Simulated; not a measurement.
# RbSb, r2SCAN: a self-consistent calculation at fixed positions

Program: an electronic-structure code (development build), plane waves with its own PAW datasets. The cell is a known structure type with other elements put in, at an estimated volume. It was generated, and needn't be a real material.

## Input

Lengths are in Å, energies in eV and positions fractional. Keys for the starting density, mixing and convergence are left out.

```yaml
crystal:
  lattice:
    - [0.0, 3.401444, 3.401444]
    - [3.401444, 0.0, 3.401444]
    - [3.401444, 3.401444, 0.0]
  atoms:
    - { symbol: Rb, position: [0.0, 0.0, 0.0] }
    - { symbol: Sb, position: [0.5, 0.5, 0.5] }
kpoints:
  mp_grid: { grid: [5, 5, 5], shift: [0.0, 0.0, 0.0] }
magnetization:
  spin_polarized: false
scf:
  occupations: { method: cold, width: 0.0159 }
  lower_state_search: "off"
hamiltonian:
  pseudopotentials: { kind: paw }
  xc: r2scan
basis:
  ecutwfc: 500
```

## Result

- Free energy: -9776.0457 eV per cell, -4888.0228 eV per atom (its zero depends on the PAW datasets)
- Energy extrapolated to zero smearing: -9776.0453 eV per cell
- Valence electrons: 24
- k-points at the start of the run: 10
- Spin: not polarised

Electrons near each atom are the smooth valence density's integral over a sphere (radii in Å: Rb 1.40, Sb 1.40). The spheres may overlap, only waves up to 11 Å⁻¹ are summed, and the values aren't ionic charges.

| Atom | Electrons |
|---|---|
| Rb 1 | 7.53 |
| Sb 2 | 13.00 |

Long-wave Fourier components of the smooth valence density, as the integral over the cell of the density times exp(-iG·r), in electrons:

| h k l | d, Å | Re | Im |
|---|---|---|---|
| 0 0 1 | 3.928 | -5.22 | 0.00 |
| 0 1 0 | 3.928 | -5.22 | 0.00 |
| 1 0 0 | 3.928 | -5.22 | 0.00 |
| 1 1 1 | 3.928 | -5.22 | 0.00 |
| 0 1 1 | 3.401 | 14.5 | 0.00 |
| 1 0 1 | 3.401 | 14.5 | 0.00 |
| 1 1 0 | 3.401 | 14.5 | 0.00 |
| 1 2 1 | 2.405 | 10.1 | 0.00 |
| 2 1 1 | 2.405 | 10.1 | 0.00 |
| 0 1 -1 | 2.405 | 10.1 | 0.00 |
| 1 0 -1 | 2.405 | 10.1 | 0.00 |
| 1 1 2 | 2.405 | 10.1 | 0.00 |
| 1 -1 0 | 2.405 | 10.1 | 0.00 |
| 0 1 2 | 2.051 | -4.02 | 0.00 |

This state isn't known to be the ground state.
